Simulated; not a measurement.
# Ca2BrP, PBE: a self-consistent calculation at fixed positions

Program: an electronic-structure code (development build), plane waves with its own PAW datasets. The cell is a known structure type with other elements put in, at an estimated volume. It was generated, and needn't be a real material.

## Input

Lengths are in Å, energies in eV and positions fractional. Keys for the starting density, mixing and convergence are left out.

```yaml
crystal:
  lattice:
    - [4.155264, 0.0, 0.0]
    - [-2.077632, 3.598565, 0.0]
    - [-2.077632, 1.199522, 7.131118]
  atoms:
    - { symbol: Ca, position: [0.2297, 0.7703, 0.6891] }
    - { symbol: Ca, position: [0.7703, 0.2297, 0.3109] }
    - { symbol: Br, position: [0.0, 0.0, 0.0] }
    - { symbol: P, position: [0.5, 0.5, 0.5] }
kpoints:
  mp_grid: { grid: [5, 5, 3], shift: [0.5, 0.5, 0.0] }
magnetization:
  spin_polarized: false
scf:
  occupations: { method: fermi_dirac, width: 0.0155 }
  lower_state_search: "off"
hamiltonian:
  pseudopotentials: { kind: paw }
  xc: pbe
basis:
  ecutwfc: 420
```

## Result

- Free energy: -7178.7982 eV per cell, -1794.6996 eV per atom (its zero depends on the PAW datasets)
- Energy extrapolated to zero smearing: -7178.7982 eV per cell
- Valence electrons: 32
- k-points at the start of the run: 24
- Spin: not polarised

Electrons near each atom are the smooth valence density's integral over a sphere (radii in Å: Ca 1.40, Br 1.40, P 1.39). The spheres may overlap, only waves up to 11 Å⁻¹ are summed, and the values aren't ionic charges.

| Atom | Electrons |
|---|---|
| Ca 1 | 8.50 |
| Ca 2 | 8.50 |
| Br 3 | 6.09 |
| P 4 | 4.67 |

Long-wave Fourier components of the smooth valence density, as the integral over the cell of the density times exp(-iG·r), in electrons:

| h k l | d, Å | Re | Im |
|---|---|---|---|
| 0 0 1 | 7.131 | -4.94 | 0.00 |
| 0 0 2 | 3.566 | -2.74 | 0.00 |
| 0 1 0 | 3.549 | 2.76 | 0.00 |
| 1 0 0 | 3.549 | 2.76 | 0.00 |
| 1 -1 -1 | 3.549 | 2.76 | 0.00 |
| 1 0 -1 | 3.411 | -5.96 | 0.00 |
| 0 1 1 | 3.411 | -5.96 | 0.00 |
| 1 -1 0 | 3.411 | -5.96 | 0.00 |
| 0 1 -1 | 2.986 | 14.5 | 0.00 |
| 1 0 1 | 2.986 | 14.5 | 0.00 |
| 1 -1 -2 | 2.986 | 14.5 | 0.00 |
| 1 0 -2 | 2.754 | 7.21 | 0.00 |
| 0 1 2 | 2.754 | 7.21 | 0.00 |
| 1 -1 1 | 2.754 | 7.21 | 0.00 |

This state isn't known to be the ground state.
